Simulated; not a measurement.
# Se6Mo3, PBE: a self-consistent calculation at fixed positions

Program: an electronic-structure code (development build), plane waves with its own PAW datasets. The cell is a slab in vacuum. It was generated, and needn't be a real material.

## Input

Lengths are in Å, energies in eV and positions fractional. Keys for the starting density, mixing and convergence are left out.

```yaml
crystal:
  lattice:
    - [3.309936, 0.0, 0.0]
    - [-1.793848, 6.592568, 0.0]
    - [0.0, 0.0, 17.891466]
  atoms:
    - { symbol: Se, position: [0.97376, 0.78089, 0.108481] }
    - { symbol: Se, position: [0.458575, 0.853154, 0.275316] }
    - { symbol: Se, position: [0.985794, 0.927925, 0.438755] }
    - { symbol: Mo, position: [0.526451, 0.023054, 0.061541] }
    - { symbol: Mo, position: [0.067594, 0.077717, 0.214247] }
    - { symbol: Mo, position: [0.574888, 0.160625, 0.389254] }
    - { symbol: Se, position: [0.140731, 0.283005, 0.085634] }
    - { symbol: Se, position: [0.719861, 0.354147, 0.249009] }
    - { symbol: Se, position: [0.214937, 0.39904, 0.417628] }
kpoints:
  mp_grid: { grid: [6, 3, 1], shift: [0.0, 0.0, 0.0] }
magnetization:
  spin_polarized: false
scf:
  occupations: { method: fermi_dirac, width: 0.0774 }
  lower_state_search: "off"
hamiltonian:
  pseudopotentials: { kind: paw }
  xc: pbe
basis:
  ecutwfc: 420
```

## Result

- Free energy: -47683.0595 eV per cell, -5298.1177 eV per atom (its zero depends on the PAW datasets)
- Energy extrapolated to zero smearing: -47682.9957 eV per cell
- Valence electrons: 138
- k-points at the start of the run: 10
- Spin: not polarised

Electrons near each atom are the smooth valence density's integral over a sphere (radii in Å: Se 1.40, Mo 1.40). The spheres may overlap, only waves up to 11 Å⁻¹ are summed, and the values aren't ionic charges.

| Atom | Electrons |
|---|---|
| Se 1 | 15.21 |
| Se 2 | 15.10 |
| Se 3 | 15.14 |
| Mo 4 | 12.81 |
| Mo 5 | 12.71 |
| Mo 6 | 12.88 |
| Se 7 | 15.23 |
| Se 8 | 15.04 |
| Se 9 | 15.25 |

Long-wave Fourier components of the smooth valence density, as its integral over the cell times exp(-iG·r), in electrons:

| h k l | d, Å | Re | Im |
|---|---|---|---|
| 0 0 1 | 17.892 | 0.23 | -90.5 |
| 0 0 2 | 8.946 | -0.71 | -2.02 |
| 0 1 0 | 6.593 | 30.3 | -19.9 |
| 0 1 1 | 6.186 | -8.21 | -14.5 |
| 0 1 -1 | 6.186 | 17.4 | 21.4 |
| 0 0 3 | 5.964 | -3.82 | -39.3 |
| 0 1 2 | 5.307 | 9.55 | -5.68 |
| 0 1 -2 | 5.307 | -3.56 | 3.53 |
| 0 0 4 | 4.473 | -4.59 | 2.22 |
| 0 1 3 | 4.423 | -8.82 | -12.3 |
| 0 1 -3 | 4.423 | 7.17 | 3.46 |
| 0 1 4 | 3.701 | 10.0 | -0.21 |
| 0 1 -4 | 3.701 | -3.30 | 4.18 |
| 0 0 5 | 3.578 | -2.91 | -49.4 |

This state isn't known to be the ground state.
